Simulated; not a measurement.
# Ba8O6Cr, r2SCAN: a self-consistent calculation at fixed positions

Program: an electronic-structure code (development build), plane waves with its own PAW datasets. The system is an isolated atom, molecule or cluster in a periodic box.

## Input

Lengths are in Å, energies in eV and positions fractional. Keys for the starting density, mixing and convergence are left out.

```yaml
crystal:
  lattice:
    - [12.702884, 0.0, 0.0]
    - [0.0, 12.702884, 0.0]
    - [0.0, 0.0, 12.702884]
  atoms:
    - { symbol: Ba, position: [0.347393665, 0.347393665, 0.347393665] }
    - { symbol: Ba, position: [0.652606335, 0.652606335, 0.347393665] }
    - { symbol: O, position: [0.5, 0.5, 0.349224941] }
    - { symbol: Ba, position: [0.652606335, 0.347393665, 0.652606335] }
    - { symbol: O, position: [0.5, 0.349224941, 0.5] }
    - { symbol: Ba, position: [0.652606335, 0.347393665, 0.347393665] }
    - { symbol: O, position: [0.650775059, 0.5, 0.5] }
    - { symbol: Ba, position: [0.347393665, 0.652606335, 0.652606335] }
    - { symbol: O, position: [0.349224941, 0.5, 0.5] }
    - { symbol: Ba, position: [0.347393665, 0.652606335, 0.347393665] }
    - { symbol: O, position: [0.5, 0.650775059, 0.5] }
    - { symbol: Ba, position: [0.347393665, 0.347393665, 0.652606335] }
    - { symbol: O, position: [0.5, 0.5, 0.650775059] }
    - { symbol: Ba, position: [0.652606335, 0.652606335, 0.652606335] }
    - { symbol: Cr, position: [0.5, 0.5, 0.5], spin: 3 }
kpoints:
  mp_grid: { grid: [1, 1, 1], shift: [0.0, 0.0, 0.0] }
magnetization:
  spin_polarized: true
scf:
  occupations: { method: fermi_dirac }
hamiltonian:
  pseudopotentials: { kind: paw }
  xc: r2scan
basis:
  ecutwfc: 500
```

## Result

- Free energy: -54517.3314 eV per cell, -3634.4888 eV per atom (its zero depends on the PAW datasets)
- Energy extrapolated to zero smearing: -54517.1534 eV per cell
- Valence electrons: 130
- k-points at the start of the run: 1 (the crystal's symmetry wasn't imposed)
- Spin: collinear
- Total spin moment of the cell: about 4.8 μB

Electrons near each atom are the smooth valence density's integral over a sphere (radii in Å: Ba 1.40, O 0.95, Cr 1.40). The spheres may overlap, only waves up to 11 Å⁻¹ are summed, and the values aren't ionic charges. The spin moments are the program's own, from other spheres that don't overlap.

| Atom | Electrons | Spin moment, μB |
|---|---|---|
| Ba 1 | 7.33 | 0.02 |
| Ba 2 | 7.33 | 0.02 |
| O 3 | 5.68 | 0.01 |
| Ba 4 | 7.33 | 0.06 |
| O 5 | 5.68 | 0.01 |
| Ba 6 | 7.33 | 0.02 |
| O 7 | 5.68 | 0.01 |
| Ba 8 | 7.33 | 0.02 |
| O 9 | 5.68 | 0.01 |
| Ba 10 | 7.33 | 0.06 |
| O 11 | 5.68 | 0.01 |
| Ba 12 | 7.33 | 0.02 |
| O 13 | 5.68 | 0.01 |
| Ba 14 | 7.33 | 0.02 |
| Cr 15 | 14.81 | 2.12 |

Long-wave Fourier components of the smooth valence density, as its integral over the cell times exp(-iG·r), in electrons:

| h k l | d, Å | Re | Im |
|---|---|---|---|
| 0 0 1 | 12.703 | -87.0 | 0.00 |
| 0 1 0 | 12.703 | -87.0 | 0.00 |
| 1 0 0 | 12.703 | -87.0 | 0.00 |
| 0 1 1 | 8.982 | 61.4 | -0.13 |
| 0 1 -1 | 8.982 | 61.7 | 0.00 |
| 1 0 1 | 8.982 | 61.7 | 0.00 |
| 1 0 -1 | 8.982 | 61.4 | -0.13 |
| 1 1 0 | 8.982 | 61.4 | 0.13 |
| 1 -1 0 | 8.982 | 61.7 | 0.00 |
| 1 1 1 | 7.334 | -45.6 | 0.00 |
| 1 1 -1 | 7.334 | -45.6 | 0.00 |
| 1 -1 1 | 7.334 | -45.8 | 0.00 |
| 1 -1 -1 | 7.334 | -45.6 | 0.00 |
| 0 0 2 | 6.351 | 12.9 | 0.00 |

This state isn't known to be the ground state.
